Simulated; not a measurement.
# BeK4P2, a composed functional: a self-consistent calculation at fixed positions

Program: an electronic-structure code (development build), plane waves with its own PAW datasets. The cell is a known structure type with other elements put in, at an estimated volume. It was generated, and needn't be a real material.

## Input

Lengths are in Å, energies in eV and positions fractional. Keys for the starting density, mixing and convergence are left out.

```yaml
crystal:
  lattice:
    - [2.77064, 4.798889, 0.0]
    - [-2.77064, 4.798889, 0.0]
    - [0.0, -3.199256, 8.388933]
  atoms:
    - { symbol: Be, position: [0.0, 0.0, 0.0] }
    - { symbol: K, position: [0.37615, 0.37615, 0.12845] }
    - { symbol: K, position: [0.62385, 0.62385, 0.87155] }
    - { symbol: P, position: [0.07985, 0.07985, 0.23955] }
    - { symbol: P, position: [0.92015, 0.92015, 0.76045] }
    - { symbol: K, position: [0.20833, 0.20833, 0.62499] }
    - { symbol: K, position: [0.79167, 0.79167, 0.37501] }
kpoints:
  mp_grid: { grid: [3, 3, 1], shift: [0, 0, 0] }
magnetization:
  spin_polarized: false
scf:
  occupations: { method: gaussian, width: 0.1352 }
hamiltonian:
  pseudopotentials: { kind: paw }
  xc:
    exchange: hjs_pbesol
    correlation: pbesol
    exx: { coeff: 0.232, omega: 0.212 }
basis:
  ecutwfc: 420
```

## Result

The hybrid ran on the mesh above. Its free energy and density were then corrected to a 4×4×2 mesh, by adding the change that a PBEsol run showed between the two meshes.

- Free energy: -7674.6614 eV per cell, -1096.3802 eV per atom (its zero depends on the PAW datasets)
- Valence electrons: 48
- k-points at the start of the run: 4
- Spin: not polarised

Electrons near each atom are the smooth valence density's integral over a sphere (radii in Å: Be 1.31, K 1.40, P 1.39). The spheres may overlap, only waves up to 11 Å⁻¹ are summed, and the values aren't ionic charges.

| Atom | Electrons |
|---|---|
| Be 1 | 2.11 |
| K 2 | 7.85 |
| K 3 | 7.85 |
| P 4 | 4.45 |
| P 5 | 4.45 |
| K 6 | 7.84 |
| K 7 | 7.84 |

Long-wave Fourier components of the smooth valence density, as its integral over the cell times exp(-iG·r), in electrons:

| h k l | d, Å | Re | Im |
|---|---|---|---|
| 0 0 1 | 8.389 | 2.08 | 0.00 |
| 1 1 -1 | 4.714 | 1.46 | 0.00 |
| 0 1 0 | 4.714 | 1.46 | 0.00 |
| 1 0 0 | 4.714 | 1.46 | 0.00 |
| 0 1 -1 | 4.484 | -6.44 | 0.00 |
| 1 0 -1 | 4.484 | -6.44 | 0.00 |
| 1 1 0 | 4.484 | -6.44 | 0.00 |
| 0 0 2 | 4.194 | -6.15 | 0.00 |
| 0 1 1 | 3.816 | -7.59 | 0.00 |
| 1 0 1 | 3.816 | -7.59 | 0.00 |
| 1 1 -2 | 3.816 | -7.59 | 0.00 |
| 0 1 -2 | 3.473 | 16.1 | 0.00 |
| 1 0 -2 | 3.473 | 16.1 | 0.00 |
| 1 1 1 | 3.473 | 16.1 | 0.00 |

This state isn't known to be the ground state.
